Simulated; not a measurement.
# Al2K2O4, r2SCAN: a self-consistent calculation at fixed positions

Program: an electronic-structure code (development build), plane waves with its own PAW datasets. The cell is strained, with displaced atoms. It was generated, and needn't be a real material.

## Input

Lengths are in Å, energies in eV and positions fractional. Keys for the starting density, mixing and convergence are left out.

```yaml
crystal:
  lattice:
    - [0.09894, 4.055598, 4.08577]
    - [3.919698, 0.0268, 4.15791]
    - [3.896625, 4.104665, 0.049873]
  atoms:
    - { symbol: Al, position: [0.10525, 0.129082, 0.113594] }
    - { symbol: Al, position: [0.87199, 0.882426, 0.866788] }
    - { symbol: K, position: [0.353345, 0.380407, 0.390823] }
    - { symbol: K, position: [0.597387, 0.627346, 0.644292] }
    - { symbol: O, position: [0.988086, 0.021355, 0.005278] }
    - { symbol: O, position: [0.511372, 0.006642, 0.997211] }
    - { symbol: O, position: [0.019829, 0.99966, 0.508557] }
    - { symbol: O, position: [0.002527, 0.493903, 0.006165] }
kpoints:
  mp_grid: { grid: [4, 4, 4], shift: [0.5, 0.0, 0.0] }
magnetization:
  spin_polarized: false
scf:
  occupations: { method: fermi_dirac }
  lower_state_search: "off"
hamiltonian:
  pseudopotentials: { kind: paw }
  xc: r2scan
basis:
  ecutwfc: 500
```

## Result

- Free energy: -6450.5358 eV per cell, -806.3170 eV per atom (its zero depends on the PAW datasets)
- Energy extrapolated to zero smearing: -6450.5358 eV per cell
- Valence electrons: 48
- k-points at the start of the run: 32
- Spin: not polarised

Electrons near each atom are the smooth valence density's integral over a sphere (radii in Å: Al 1.40, K 1.40, O 0.95). The spheres may overlap, only waves up to 11 Å⁻¹ are summed, and the values aren't ionic charges.

| Atom | Electrons |
|---|---|
| Al 1 | 4.93 |
| Al 2 | 4.90 |
| K 3 | 7.80 |
| K 4 | 7.80 |
| O 5 | 5.90 |
| O 6 | 5.86 |
| O 7 | 5.85 |
| O 8 | 5.84 |

Long-wave Fourier components of the smooth valence density, as the integral over the cell of the density times exp(-iG·r), in electrons:

| h k l | d, Å | Re | Im |
|---|---|---|---|
| 1 1 1 | 4.692 | -3.61 | 1.13 |
| 0 1 0 | 4.648 | 3.49 | -1.03 |
| 0 0 1 | 4.612 | 3.77 | 1.15 |
| 1 0 0 | 4.536 | 3.52 | -1.30 |
| 1 1 0 | 4.095 | 0.44 | -0.44 |
| 1 0 1 | 4.066 | 0.26 | 1.22 |
| 0 1 1 | 3.857 | -0.04 | -0.74 |
| 0 1 -1 | 2.894 | 10.3 | -0.61 |
| 2 1 1 | 2.877 | -9.96 | -1.24 |
| 1 2 1 | 2.852 | -10.2 | 0.43 |
| 1 1 2 | 2.826 | -10.1 | -0.32 |
| 1 -1 0 | 2.772 | 9.58 | 2.50 |
| 1 0 -1 | 2.766 | 9.49 | 3.74 |
| 2 2 1 | 2.476 | 13.9 | 0.56 |

This state isn't known to be the ground state.
